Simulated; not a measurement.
# Rb4O4H4F4, r2SCAN: a self-consistent calculation at fixed positions

Program: an electronic-structure code (development build), plane waves with its own PAW datasets. The cell is a known structure type with other elements put in, then strained and with its atoms displaced. It was generated, and needn't be a real material.

## Input

Lengths are in Å, energies in eV and positions fractional. Keys for the starting density, mixing and convergence are left out.

```yaml
crystal:
  lattice:
    - [12.019521, -0.071387, 0.61962]
    - [-0.021724, 3.871701, 0.118464]
    - [0.285729, 0.179514, 5.912331]
  atoms:
    - { symbol: Rb, position: [0.139572, 0.742348, 0.530744] }
    - { symbol: Rb, position: [0.359023, 0.247351, 0.028284] }
    - { symbol: Rb, position: [0.63697, 0.742344, 0.977729] }
    - { symbol: Rb, position: [0.859558, 0.249647, 0.469877] }
    - { symbol: O, position: [0.446616, 0.756513, 0.782492] }
    - { symbol: O, position: [0.050886, 0.252674, 0.290434] }
    - { symbol: O, position: [0.951061, 0.745857, 0.711462] }
    - { symbol: O, position: [0.552403, 0.250738, 0.20479] }
    - { symbol: H, position: [0.940821, 0.749959, 0.895914] }
    - { symbol: H, position: [0.562815, 0.249358, 0.409239] }
    - { symbol: H, position: [0.442088, 0.740949, 0.592705] }
    - { symbol: H, position: [0.061745, 0.25034, 0.100503] }
    - { symbol: F, position: [0.204298, 0.25286, 0.774341] }
    - { symbol: F, position: [0.295381, 0.751302, 0.283144] }
    - { symbol: F, position: [0.701978, 0.242941, 0.733643] }
    - { symbol: F, position: [0.797851, 0.744431, 0.221134] }
kpoints:
  mp_grid: { grid: [2, 5, 3], shift: [0.5, 0.5, 0.0] }
magnetization:
  spin_polarized: false
scf:
  occupations: { method: fermi_dirac }
  lower_state_search: "off"
hamiltonian:
  pseudopotentials: { kind: paw }
  xc: r2scan
basis:
  ecutwfc: 500
```

## Result

- Free energy: -18681.7855 eV per cell, -1167.6116 eV per atom (its zero depends on the PAW datasets)
- Energy extrapolated to zero smearing: -18681.4228 eV per cell
- Valence electrons: 92
- k-points at the start of the run: 15
- Spin: not polarised

Electrons near each atom are the smooth valence density's integral over a sphere (radii in Å: Rb 1.40, O 0.95, H 0.66, F 0.96). The spheres may overlap, only waves up to 11 Å⁻¹ are summed, and the values aren't ionic charges.

| Atom | Electrons |
|---|---|
| Rb 1 | 7.58 |
| Rb 2 | 7.56 |
| Rb 3 | 7.57 |
| Rb 4 | 7.56 |
| O 5 | 5.52 |
| O 6 | 5.53 |
| O 7 | 5.56 |
| O 8 | 5.47 |
| H 9 | 0.78 |
| H 10 | 0.59 |
| H 11 | 0.71 |
| H 12 | 0.73 |
| F 13 | 6.63 |
| F 14 | 6.64 |
| F 15 | 6.64 |
| F 16 | 6.63 |

Long-wave Fourier components of the smooth valence density, as its integral over the cell times exp(-iG·r), in electrons:

| h k l | d, Å | Re | Im |
|---|---|---|---|
| 1 0 0 | 11.975 | 0.00 | -0.26 |
| 2 0 0 | 5.987 | -7.35 | -0.19 |
| 0 0 1 | 5.881 | 0.15 | 0.07 |
| 1 0 1 | 5.502 | -18.5 | 0.77 |
| 1 0 -1 | 5.081 | -19.0 | 0.99 |
| 2 0 1 | 4.423 | 4.55 | -0.29 |
| 2 0 -1 | 4.000 | -4.64 | -0.64 |
| 3 0 0 | 3.991 | 0.38 | 0.55 |
| 0 1 0 | 3.866 | -0.48 | -0.03 |
| 1 -1 0 | 3.696 | -0.74 | -0.12 |
| 1 1 0 | 3.662 | -0.39 | 0.10 |
| 3 0 1 | 3.468 | 12.3 | 0.59 |
| 0 1 1 | 3.326 | 0.16 | -0.35 |
| 2 -1 0 | 3.272 | 7.10 | 0.08 |

This state isn't known to be the ground state.
